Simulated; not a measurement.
# PtI5, r2SCAN: a self-consistent calculation at fixed positions

Program: an electronic-structure code (development build), plane waves with its own PAW datasets. The system is an isolated atom, molecule or cluster in a periodic box.

## Input

Lengths are in Å, energies in eV and positions fractional. Keys for the starting density, mixing and convergence are left out.

```yaml
crystal:
  lattice:
    - [11.247776, 0.0, 0.0]
    - [0.0, 11.344902, 0.0]
    - [0.0, 0.0, 12.017163]
  atoms:
    - { symbol: Pt, position: [0.498993542, 0.503785951, 0.486326659] }
    - { symbol: I, position: [0.661930504, 0.661889255, 0.476946075] }
    - { symbol: I, position: [0.425953281, 0.429196153, 0.683575057] }
    - { symbol: I, position: [0.402212376, 0.416342087, 0.316424943] }
    - { symbol: I, position: [0.654378468, 0.335175216, 0.486605517] }
    - { symbol: I, position: [0.338069496, 0.664824784, 0.494732586] }
kpoints:
  mp_grid: { grid: [1, 1, 1], shift: [0.0, 0.0, 0.0] }
magnetization:
  spin_polarized: false
scf:
  occupations: { method: gaussian, width: 0.0316 }
  lower_state_search: "off"
hamiltonian:
  pseudopotentials: { kind: paw }
  xc: r2scan
basis:
  ecutwfc: 500
```

## Result

- Free energy: -50175.1851 eV per cell, -8362.5308 eV per atom (its zero depends on the PAW datasets)
- Energy extrapolated to zero smearing: -50175.1732 eV per cell
- Valence electrons: 103
- k-points at the start of the run: 1
- Spin: not polarised

Electrons near each atom are the smooth valence density's integral over a sphere (radii in Å: Pt 1.40, I 1.40). The spheres may overlap, only waves up to 11 Å⁻¹ are summed, and the values aren't ionic charges.

| Atom | Electrons |
|---|---|
| Pt 1 | 17.07 |
| I 2 | 15.05 |
| I 3 | 15.00 |
| I 4 | 15.07 |
| I 5 | 15.07 |
| I 6 | 15.08 |

Long-wave Fourier components of the smooth valence density, as its integral over the cell times exp(-iG·r), in electrons:

| h k l | d, Å | Re | Im |
|---|---|---|---|
| 0 0 1 | 12.017 | -79.4 | -5.75 |
| 0 1 0 | 11.345 | -71.2 | -0.90 |
| 1 0 0 | 11.248 | -71.3 | -3.34 |
| 0 1 1 | 8.249 | 52.2 | -4.61 |
| 0 1 -1 | 8.249 | 51.7 | -10.6 |
| 1 0 1 | 8.212 | 53.4 | -3.51 |
| 1 0 -1 | 8.212 | 51.9 | -8.59 |
| 1 1 0 | 7.987 | 56.8 | 12.9 |
| 1 -1 0 | 7.987 | 49.1 | 1.85 |
| 1 1 1 | 6.652 | -45.7 | 3.01 |
| 1 1 -1 | 6.652 | -45.2 | 1.98 |
| 1 -1 1 | 6.652 | -29.3 | -3.56 |
| 1 -1 -1 | 6.652 | -29.8 | 1.83 |
| 0 0 2 | 6.009 | 38.7 | 10.2 |

This state isn't known to be the ground state.
